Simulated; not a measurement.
# Er2O8Cr2, r2SCAN: a self-consistent calculation at fixed positions

Program: an electronic-structure code (development build), plane waves with its own PAW datasets. The cell matches entry 1532138 of the Crystallography Open Database, at 1.049 times its volume per atom.

## Input

Lengths are in Å, energies in eV and positions fractional. Keys for the starting density, mixing and convergence are left out.

```yaml
crystal:
  lattice:
    - [-3.58429808, 3.58429808, 3.14635833]
    - [3.58429808, -3.58429808, 3.14635833]
    - [3.58429808, 3.58429808, -3.14635833]
  atoms:
    - { symbol: Er, position: [0.875, 0.125, 0.75] }
    - { symbol: Er, position: [0.125, 0.875, 0.25] }
    - { symbol: O, position: [0.633, 0.197, 0.436] }
    - { symbol: O, position: [0.197, 0.261, 0.564] }
    - { symbol: O, position: [0.261, 0.197, 0.064] }
    - { symbol: O, position: [0.197, 0.633, 0.936] }
    - { symbol: O, position: [0.367, 0.803, 0.564] }
    - { symbol: O, position: [0.803, 0.367, 0.064] }
    - { symbol: O, position: [0.739, 0.803, 0.936] }
    - { symbol: O, position: [0.803, 0.739, 0.436] }
    - { symbol: Cr, position: [0.625, 0.375, 0.25] }
    - { symbol: Cr, position: [0.375, 0.625, 0.75] }
kpoints:
  mp_grid: { grid: [4, 4, 4], shift: [0.5, 0.5, 0.5] }
magnetization:
  spin_polarized: false
scf:
  occupations: { method: fermi_dirac }
  lower_state_search: standard
hamiltonian:
  pseudopotentials: { kind: paw }
  xc: r2scan
total_charge: 2
basis:
  ecutwfc: 500
```

## Result

- Free energy: -35534.4397 eV per cell, -2961.2033 eV per atom (its zero depends on the PAW datasets)
- Energy extrapolated to zero smearing: -35534.0372 eV per cell
- Valence electrons: 118
- k-points at the start of the run: 32 (the crystal's symmetry wasn't imposed)
- Spin: not polarised

Electrons near each atom are the smooth valence density's integral over a sphere (radii in Å: Er 1.40, O 0.95, Cr 1.40). The spheres may overlap, only waves up to 11 Å⁻¹ are summed, and the values aren't ionic charges.

| Atom | Electrons |
|---|---|
| Er 1 | 19.75 |
| Er 2 | 19.75 |
| O 3 | 5.62 |
| O 4 | 5.62 |
| O 5 | 5.62 |
| O 6 | 5.62 |
| O 7 | 5.62 |
| O 8 | 5.62 |
| O 9 | 5.62 |
| O 10 | 5.62 |
| Cr 11 | 15.29 |
| Cr 12 | 15.29 |

Long-wave Fourier components of the smooth valence density, as its integral over the cell times exp(-iG·r), in electrons:

| h k l | d, Å | Re | Im |
|---|---|---|---|
| 0 1 0 | 4.729 | 8.28 | 0.00 |
| 0 1 -1 | 4.729 | -8.28 | 0.00 |
| 1 0 0 | 4.729 | 8.27 | 0.00 |
| 1 0 -1 | 4.729 | 8.27 | 0.00 |
| 1 -1 1 | 3.584 | -57.7 | 0.00 |
| 1 -1 -1 | 3.584 | 57.7 | 0.00 |
| 0 1 1 | 2.857 | -2.98 | 0.00 |
| 0 1 -2 | 2.857 | 2.98 | 0.00 |
| 1 0 1 | 2.857 | 2.96 | 0.00 |
| 1 0 -2 | 2.857 | 2.96 | 0.00 |
| 1 -2 0 | 2.857 | 2.97 | 0.00 |
| 1 -2 1 | 2.857 | 2.97 | 0.00 |
| 2 -1 0 | 2.857 | 2.97 | 0.00 |
| 2 -1 -1 | 2.857 | -2.97 | 0.00 |

This state isn't known to be the ground state.
